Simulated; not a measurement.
# Zn4P6Ca4S2, r2SCAN: a self-consistent calculation at fixed positions

Program: an electronic-structure code (development build), plane waves with its own PAW datasets. The cell is a known structure type with other elements put in, at an estimated volume. It was generated, and needn't be a real material.

## Input

Lengths are in Å, energies in eV and positions fractional. Keys for the starting density, mixing and convergence are left out.

```yaml
crystal:
  lattice:
    - [2.073741, 3.591824, 0.0]
    - [-2.073741, 3.591824, 0.0]
    - [0.0, 0.0, 21.993537]
  atoms:
    - { symbol: Zn, position: [0.3333, 0.3334, 0.5421] }
    - { symbol: Zn, position: [0.6666, 0.6667, 0.0421] }
    - { symbol: Zn, position: [0.3333, 0.3334, 0.9579] }
    - { symbol: Zn, position: [0.6667, 0.6667, 0.4579] }
    - { symbol: P, position: [0.3333, 0.3334, 0.75] }
    - { symbol: P, position: [0.6666, 0.6667, 0.25] }
    - { symbol: Ca, position: [0.0, 0.0, 0.6582] }
    - { symbol: Ca, position: [0.0, 0.0, 0.1582] }
    - { symbol: Ca, position: [0.0, 0.0, 0.8418] }
    - { symbol: Ca, position: [0.0, 0.0, 0.3418] }
    - { symbol: P, position: [0.3333, 0.3334, 0.076] }
    - { symbol: P, position: [0.6666, 0.6667, 0.576] }
    - { symbol: P, position: [0.3333, 0.3334, 0.424] }
    - { symbol: P, position: [0.6667, 0.6667, 0.924] }
    - { symbol: S, position: [0.3333, 0.3334, 0.25] }
    - { symbol: S, position: [0.6666, 0.6667, 0.75] }
kpoints:
  mp_grid: { grid: [5, 5, 1], shift: [0.0, 0.0, 0.5] }
magnetization:
  spin_polarized: false
scf:
  occupations: { method: fermi_dirac }
  lower_state_search: "off"
hamiltonian:
  pseudopotentials: { kind: paw }
  xc: r2scan
basis:
  ecutwfc: 500
```

## Result

- Free energy: -26967.9414 eV per cell, -1685.4963 eV per atom (its zero depends on the PAW datasets)
- Energy extrapolated to zero smearing: -26967.9161 eV per cell
- Valence electrons: 130
- k-points at the start of the run: 13
- Spin: not polarised

Electrons near each atom are the smooth valence density's integral over a sphere (radii in Å: Zn 1.40, P 1.39, Ca 1.40, S 1.32). The spheres may overlap, only waves up to 11 Å⁻¹ are summed, and the values aren't ionic charges.

| Atom | Electrons |
|---|---|
| Zn 1 | 11.24 |
| Zn 2 | 11.24 |
| Zn 3 | 11.24 |
| Zn 4 | 11.24 |
| P 5 | 4.54 |
| P 6 | 4.54 |
| Ca 7 | 8.39 |
| Ca 8 | 8.39 |
| Ca 9 | 8.39 |
| Ca 10 | 8.39 |
| P 11 | 4.61 |
| P 12 | 4.61 |
| P 13 | 4.61 |
| P 14 | 4.61 |
| S 15 | 5.41 |
| S 16 | 5.41 |

Long-wave Fourier components of the smooth valence density, as its integral over the cell times exp(-iG·r), in electrons:

| h k l | d, Å | Re | Im |
|---|---|---|---|
| 0 0 2 | 10.997 | 15.0 | 0.00 |
| 0 0 4 | 5.498 | 11.0 | 0.00 |
| 0 0 6 | 3.666 | 2.07 | 0.00 |
| 0 1 0 | 3.592 | -3.84 | 0.01 |
| 1 0 0 | 3.592 | -3.83 | -0.01 |
| 1 1 0 | 3.592 | -3.83 | 0.00 |
| 0 1 1 | 3.545 | 2.74 | 0.00 |
| 0 1 -1 | 3.545 | -2.74 | 0.00 |
| 1 0 1 | 3.545 | 2.74 | 0.00 |
| 1 0 -1 | 3.545 | -2.75 | 0.00 |
| 1 1 1 | 3.545 | -2.74 | 0.00 |
| 1 1 -1 | 3.545 | 2.75 | 0.00 |
| 0 1 2 | 3.414 | -22.8 | 0.00 |
| 0 1 -2 | 3.414 | -22.8 | 0.00 |

This state isn't known to be the ground state.
